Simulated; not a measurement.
# Fe4As4N4, r2SCAN with spin-orbit coupling: a self-consistent calculation at fixed positions

Program: an electronic-structure code (development build), plane waves with its own PAW datasets. The cell is a known structure type with other elements put in, at an estimated volume. It was generated, and needn't be a real material.

## Input

Lengths are in Å, energies in eV and positions fractional. Keys for the starting density, mixing and convergence are left out.

```yaml
crystal:
  lattice:
    - [5.24311, 0.0, 0.0]
    - [0.0, 5.164725, 0.0]
    - [1.975128, 0.0, 4.856862]
  atoms:
    - { symbol: Fe, position: [0.7, 0.015, 0.3] }
    - { symbol: Fe, position: [0.3, 0.515, 0.2] }
    - { symbol: Fe, position: [0.3, 0.985, 0.7] }
    - { symbol: Fe, position: [0.7, 0.485, 0.8] }
    - { symbol: As, position: [0.149, 0.131, 0.132] }
    - { symbol: As, position: [0.851, 0.631, 0.368] }
    - { symbol: As, position: [0.851, 0.869, 0.868] }
    - { symbol: As, position: [0.149, 0.369, 0.632] }
    - { symbol: "N", position: [0.644, 0.145, 0.667] }
    - { symbol: "N", position: [0.356, 0.645, 0.833] }
    - { symbol: "N", position: [0.356, 0.855, 0.333] }
    - { symbol: "N", position: [0.644, 0.355, 0.167] }
kpoints:
  mp_grid: { grid: [4, 4, 4], shift: [0.5, 0.0, 0.5] }
magnetization:
  noncollinear: true
  spin_orbit: true
scf:
  occupations: { method: gaussian, width: 0.0855 }
hamiltonian:
  pseudopotentials: { kind: paw_fr }
  xc: r2scan
basis:
  ecutwfc: 500
```

## Result

- Free energy: -38918.7467 eV per cell, -3243.2289 eV per atom (its zero depends on the PAW datasets)
- Energy extrapolated to zero smearing: -38918.7326 eV per cell
- Valence electrons: 144
- k-points at the start of the run: 24
- Spin: spinor wavefunctions, with every site's spin moment under 0.01 μB

Electrons near each atom are the smooth valence density's integral over a sphere (radii in Å: Fe 1.40, As 1.40, N 1.02). The spheres may overlap, only waves up to 11 Å⁻¹ are summed, and the values aren't ionic charges.

| Atom | Electrons |
|---|---|
| Fe 1 | 17.09 |
| Fe 2 | 17.09 |
| Fe 3 | 17.09 |
| Fe 4 | 17.09 |
| As 5 | 14.48 |
| As 6 | 14.48 |
| As 7 | 14.48 |
| As 8 | 14.48 |
| N 9 | 4.81 |
| N 10 | 4.81 |
| N 11 | 4.81 |
| N 12 | 4.81 |

Long-wave Fourier components of the smooth valence density, as its integral over the cell times exp(-iG·r), in electrons:

| h k l | d, Å | Re | Im |
|---|---|---|---|
| 1 0 0 | 4.857 | 2.11 | 0.00 |
| 0 1 1 | 3.538 | 0.49 | 0.00 |
| 0 1 -1 | 3.538 | 0.49 | 0.00 |
| 1 1 0 | 3.538 | -12.4 | 0.00 |
| 1 -1 0 | 3.538 | 12.4 | 0.00 |
| 1 1 1 | 3.327 | 39.4 | 0.00 |
| 1 -1 1 | 3.327 | 39.4 | 0.00 |
| 1 0 2 | 2.599 | -32.3 | 0.00 |
| 0 2 0 | 2.582 | 35.3 | 0.00 |
| 1 1 -1 | 2.546 | -2.53 | 0.00 |
| 1 -1 -1 | 2.546 | -2.53 | 0.00 |
| 0 0 2 | 2.428 | -40.8 | 0.00 |
| 2 0 0 | 2.428 | -45.1 | 0.00 |
| 1 1 2 | 2.321 | -14.8 | 0.00 |

A later search on this cell and these settings reached a state 43 meV per atom lower, so the state above isn't the ground state.
